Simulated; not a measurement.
# Dy2Cl4, PBE +U: a self-consistent calculation at fixed positions

Program: an electronic-structure code (development build), plane waves with its own PAW datasets. The cell is a known structure type with other elements put in, at an estimated volume. It was generated, and needn't be a real material.

## Input

Lengths are in Å, energies in eV and positions fractional. Keys for the starting density, mixing and convergence are left out.

```yaml
crystal:
  lattice:
    - [3.37384149, 3.37384149, 0.0]
    - [-3.37384149, 3.37384149, 0.0]
    - [0.0, 0.0, 6.74768297]
  atoms:
    - { symbol: Dy, position: [0.0, 0.0, 0.0], spin: 4.0 }
    - { symbol: Dy, position: [0.5, 0.5, 0.5], spin: -4.0 }
    - { symbol: Cl, position: [0.5, 0.0, 0.25] }
    - { symbol: Cl, position: [0.0, 0.5, 0.75] }
    - { symbol: Cl, position: [0.5, 0.0, 0.75] }
    - { symbol: Cl, position: [0.0, 0.5, 0.25] }
kpoints:
  mp_grid: { grid: [4, 4, 3], shift: [0.0, 0.0, 0.5] }
magnetization:
  spin_polarized: true
scf:
  occupations: { method: fermi_dirac }
hamiltonian:
  pseudopotentials: { kind: paw }
  xc: pbe
  hubbard:
    projectors: all-electron-ortho-atomic
    sites: [{ species: Dy, l: f, u_eff: 6.75 }]
basis:
  ecutwfc: 420
```

## Result

- Free energy: -25541.1864 eV per cell, -4256.8644 eV per atom (its zero depends on the PAW datasets)
- Energy extrapolated to zero smearing: -25541.1864 eV per cell
- Valence electrons: 68
- k-points at the start of the run: 26 (the crystal's symmetry wasn't imposed)
- Spin: collinear
- Total spin moment of the cell: about 0.0 μB

Electrons near each atom are the smooth valence density's integral over a sphere (radii in Å: Dy 1.40, Cl 1.28). The spheres may overlap, only waves up to 11 Å⁻¹ are summed, and the values aren't ionic charges. The spin moments are the program's own, from other spheres that don't overlap.

| Atom | Electrons | Spin moment, μB |
|---|---|---|
| Dy 1 | 17.91 | 3.98 |
| Dy 2 | 17.91 | -3.98 |
| Cl 3 | 6.28 | 0.00 |
| Cl 4 | 6.28 | 0.00 |
| Cl 5 | 6.28 | 0.00 |
| Cl 6 | 6.28 | 0.00 |

Long-wave Fourier components of the smooth valence density, as the integral over the cell of the density times exp(-iG·r), in electrons:

| h k l | d, Å | Re | Im |
|---|---|---|---|
| 0 1 1 | 3.896 | 29.8 | 0.00 |
| 0 1 -1 | 3.896 | 29.8 | 0.00 |
| 1 0 1 | 3.896 | 29.8 | 0.00 |
| 1 0 -1 | 3.896 | 29.8 | 0.00 |
| 1 1 0 | 3.374 | 11.1 | 0.00 |
| 1 -1 0 | 3.374 | 11.1 | 0.00 |
| 0 0 2 | 3.374 | 11.1 | 0.00 |
| 0 2 0 | 2.386 | 30.7 | 0.00 |
| 2 0 0 | 2.386 | 30.7 | 0.00 |
| 1 1 2 | 2.386 | 30.7 | 0.00 |
| 1 1 -2 | 2.386 | 30.7 | 0.00 |
| 1 -1 2 | 2.386 | 30.7 | 0.00 |
| 1 -1 -2 | 2.386 | 30.7 | 0.00 |
| 1 2 1 | 2.034 | 18.0 | 0.00 |

This state isn't known to be the ground state. An open f shell has many self-consistent states, and a run often ends in a higher one.
